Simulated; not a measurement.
# Sn3O7C, r2SCAN: a self-consistent calculation at fixed positions

Program: an electronic-structure code (development build), plane waves with its own PAW datasets. The cell is a known structure type with other elements put in, at an estimated volume. It was generated, and needn't be a real material.

## Input

Lengths are in Å, energies in eV and positions fractional. Keys for the starting density, mixing and convergence are left out.

```yaml
crystal:
  lattice:
    - [4.11342, 2.374887, 2.346405]
    - [-4.11342, 2.374887, 2.346405]
    - [0.0, -4.749774, 2.346405]
  atoms:
    - { symbol: Sn, position: [0.97321, 0.58285, 0.58284] }
    - { symbol: Sn, position: [0.58284, 0.97321, 0.58285] }
    - { symbol: Sn, position: [0.58285, 0.58284, 0.97321] }
    - { symbol: O, position: [0.2914, 0.2915, 0.9723] }
    - { symbol: O, position: [0.9723, 0.2914, 0.2915] }
    - { symbol: O, position: [0.2915, 0.9723, 0.2914] }
    - { symbol: O, position: [0.8888, 0.8887, 0.8888] }
    - { symbol: O, position: [0.3567, 0.7345, 0.7344] }
    - { symbol: O, position: [0.7344, 0.3567, 0.7345] }
    - { symbol: O, position: [0.7345, 0.7344, 0.3567] }
    - { symbol: C, position: [0.1231, 0.123, 0.1231] }
kpoints:
  mp_grid: { grid: [4, 4, 4], shift: [0.5, 0.5, 0.5] }
magnetization:
  spin_polarized: false
scf:
  occupations: { method: fermi_dirac }
  lower_state_search: "off"
hamiltonian:
  pseudopotentials: { kind: paw }
  xc: r2scan
basis:
  ecutwfc: 500
```

## Result

- Free energy: -22338.9259 eV per cell, -2030.8114 eV per atom (its zero depends on the PAW datasets)
- Energy extrapolated to zero smearing: -22338.9074 eV per cell
- Valence electrons: 88
- k-points at the start of the run: 32
- Spin: not polarised

Electrons near each atom are the smooth valence density's integral over a sphere (radii in Å: Sn 1.40, O 0.95, C 1.06). The spheres may overlap, only waves up to 11 Å⁻¹ are summed, and the values aren't ionic charges.

| Atom | Electrons |
|---|---|
| Sn 1 | 12.94 |
| Sn 2 | 12.94 |
| Sn 3 | 12.94 |
| O 4 | 5.75 |
| O 5 | 5.75 |
| O 6 | 5.75 |
| O 7 | 5.74 |
| O 8 | 5.91 |
| O 9 | 5.90 |
| O 10 | 5.91 |
| C 11 | 3.84 |

Long-wave Fourier components of the smooth valence density, as its integral over the cell times exp(-iG·r), in electrons:

| h k l | d, Å | Re | Im |
|---|---|---|---|
| 0 0 1 | 5.007 | -3.77 | 11.1 |
| 0 1 0 | 5.007 | -3.78 | 11.1 |
| 1 0 0 | 5.007 | -3.77 | 11.1 |
| 1 0 -1 | 4.113 | 0.88 | 0.00 |
| 0 1 -1 | 4.113 | 0.88 | 0.00 |
| 1 -1 0 | 4.113 | 0.88 | -0.01 |
| 1 1 -1 | 3.179 | 27.8 | -9.23 |
| 1 -1 1 | 3.179 | 27.8 | -9.23 |
| 1 -1 -1 | 3.179 | 27.8 | 9.23 |
| 1 1 0 | 3.156 | -12.3 | -11.8 |
| 0 1 1 | 3.156 | -12.3 | -11.8 |
| 1 0 1 | 3.156 | -12.3 | -11.8 |
| 0 1 -2 | 2.515 | -3.76 | 2.82 |
| 1 0 -2 | 2.515 | -3.74 | 2.81 |

This state isn't known to be the ground state.
